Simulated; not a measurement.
# In10W2, a composed functional: a self-consistent calculation at fixed positions

Program: an electronic-structure code (development build), plane waves with its own PAW datasets. The cell is a known structure type with other elements put in, then strained and with its atoms displaced. It was generated, and needn't be a real material.

## Input

Lengths are in Å, energies in eV and positions fractional. Keys for the starting density, mixing and convergence are left out.

```yaml
crystal:
  lattice:
    - [5.883266, -0.0147, -0.003986]
    - [-2.954363, 5.00416, -0.036182]
    - [-0.00719, -0.07951, 10.374386]
  atoms:
    - { symbol: In, position: [0.352903, 0.357304, 0.248937] }
    - { symbol: In, position: [0.002847, 0.369606, 0.761268] }
    - { symbol: In, position: [0.697911, 0.026592, 0.241008] }
    - { symbol: In, position: [0.651208, 0.702933, 0.728957] }
    - { symbol: In, position: [0.983668, 0.635969, 0.249139] }
    - { symbol: In, position: [0.349174, 0.044574, 0.738463] }
    - { symbol: In, position: [0.997804, 0.003312, 0.999889] }
    - { symbol: In, position: [0.011376, 0.976523, 0.508331] }
    - { symbol: W, position: [0.33692, 0.680738, 0.500598] }
    - { symbol: W, position: [0.676138, 0.348462, 0.001263] }
    - { symbol: In, position: [0.2938, 0.652168, 0.002891] }
    - { symbol: In, position: [0.654508, 0.368225, 0.495515] }
kpoints:
  mp_grid: { grid: [4, 4, 2], shift: [0.5, 0.0, 0.0] }
magnetization:
  spin_polarized: false
scf:
  occupations: { method: fermi_dirac }
  lower_state_search: "off"
hamiltonian:
  pseudopotentials: { kind: paw }
  xc: { exchange: { b88: 0.42, slater: 0.58 }, correlation: lda }
basis:
  ecutwfc: 420
```

## Result

- Free energy: -76048.2842 eV per cell, -6337.3570 eV per atom (its zero depends on the PAW datasets)
- Energy extrapolated to zero smearing: -76048.1848 eV per cell
- Valence electrons: 158
- k-points at the start of the run: 16
- Spin: not polarised

Electrons near each atom are the smooth valence density's integral over a sphere (radii in Å: In 1.40, W 1.40). The spheres may overlap, only waves up to 11 Å⁻¹ are summed, and the values aren't ionic charges.

| Atom | Electrons |
|---|---|
| In 1 | 11.42 |
| In 2 | 11.42 |
| In 3 | 11.41 |
| In 4 | 11.45 |
| In 5 | 11.45 |
| In 6 | 11.43 |
| In 7 | 11.39 |
| In 8 | 11.43 |
| W 9 | 11.97 |
| W 10 | 11.96 |
| In 11 | 11.42 |
| In 12 | 11.45 |

Long-wave Fourier components of the smooth valence density, as its integral over the cell times exp(-iG·r), in electrons:

| h k l | d, Å | Re | Im |
|---|---|---|---|
| 0 0 1 | 10.373 | -0.78 | -0.12 |
| 0 0 2 | 5.187 | 1.74 | -5.37 |
| 1 -1 0 | 5.081 | -0.70 | -2.31 |
| 1 0 0 | 5.059 | 0.53 | 0.88 |
| 0 1 0 | 4.996 | -6.46 | 0.61 |
| 1 -1 1 | 4.575 | -5.01 | 3.97 |
| 1 0 -1 | 4.563 | 2.52 | 2.73 |
| 1 -1 -1 | 4.551 | -4.15 | 2.82 |
| 1 0 1 | 4.531 | 8.31 | -0.41 |
| 0 1 -1 | 4.529 | 0.76 | -9.33 |
| 0 1 1 | 4.475 | -2.43 | -1.94 |
| 1 -1 2 | 3.642 | 1.71 | -8.31 |
| 1 0 -2 | 3.638 | 1.31 | -5.78 |
| 0 1 -2 | 3.626 | -2.97 | 8.08 |

This state isn't known to be the ground state.
